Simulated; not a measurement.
# RuO3Ca, PBE +U: a self-consistent calculation at fixed positions

Program: an electronic-structure code (development build), plane waves with its own PAW datasets. The cell is a known structure type with other elements put in, at an estimated volume. It was generated, and needn't be a real material.

## Input

Lengths are in Å, energies in eV and positions fractional. Keys for the starting density, mixing and convergence are left out.

```yaml
crystal:
  lattice:
    - [4.05434072, 0.0, 0.0]
    - [0.0, 4.05434072, 0.0]
    - [0.0, 0.0, 4.05434072]
  symmetry: { detect: false, time_reversal: true }
  atoms:
    - { symbol: Ru, position: [0.0, 0.0, 0.0], spin: 4.0 }
    - { symbol: O, position: [0.5, 0.0, 0.0] }
    - { symbol: O, position: [0.0, 0.5, 0.0] }
    - { symbol: O, position: [0.0, 0.0, 0.5] }
    - { symbol: Ca, position: [0.5, 0.5, 0.5] }
kpoints:
  mp_grid: { grid: [5, 5, 5], shift: [0.0, 0.0, 0.0] }
magnetization:
  spin_polarized: true
scf:
  occupations: { method: fermi_dirac }
hamiltonian:
  pseudopotentials: { kind: paw }
  xc: pbe
  hubbard:
    projectors: all-electron-ortho-atomic
    sites: [{ species: Ru, l: d, u_eff: 3.27 }]
basis:
  ecutwfc: 420
```

## Result

- Free energy: -9395.6891 eV per cell, -1879.1378 eV per atom (its zero depends on the PAW datasets)
- Energy extrapolated to zero smearing: -9395.6701 eV per cell
- Valence electrons: 44
- k-points at the start of the run: 63
- Spin: collinear
- Total spin moment of the cell: about 2.1 μB

Electrons near each atom are the smooth valence density's integral over a sphere (radii in Å: Ru 1.40, O 0.95, Ca 1.40). The spheres may overlap, only waves up to 11 Å⁻¹ are summed, and the values aren't ionic charges. The spin moments are the program's own, from other spheres that don't overlap.

| Atom | Electrons | Spin moment, μB |
|---|---|---|
| Ru 1 | 15.40 | 1.11 |
| O 2 | 5.64 | 0.19 |
| O 3 | 5.64 | 0.19 |
| O 4 | 5.64 | 0.19 |
| Ca 5 | 8.23 | 0.01 |

Eigenvalues of the Hubbard occupation matrices (spin up; spin down):

- Ru 1 4d: 0.42 0.42 0.99 0.99 0.99; 0.37 0.37 0.60 0.60 0.60

Long-wave Fourier components of the smooth valence density, as the integral over the cell of the density times exp(-iG·r), in electrons:

| h k l | d, Å | Re | Im |
|---|---|---|---|
| 0 0 1 | 4.054 | 10.0 | 0.00 |
| 0 1 0 | 4.054 | 10.0 | 0.00 |
| 1 0 0 | 4.054 | 10.0 | 0.00 |
| 0 1 1 | 2.867 | 10.0 | 0.00 |
| 0 1 -1 | 2.867 | 10.0 | 0.00 |
| 1 0 1 | 2.867 | 10.0 | 0.00 |
| 1 0 -1 | 2.867 | 10.0 | 0.00 |
| 1 1 0 | 2.867 | 10.0 | 0.00 |
| 1 -1 0 | 2.867 | 10.0 | 0.00 |
| 1 1 1 | 2.341 | -8.02 | 0.00 |
| 1 1 -1 | 2.341 | -8.02 | 0.00 |
| 1 -1 1 | 2.341 | -8.02 | 0.00 |
| 1 -1 -1 | 2.341 | -8.02 | 0.00 |
| 0 0 2 | 2.027 | 18.6 | 0.00 |

This state isn't known to be the ground state.
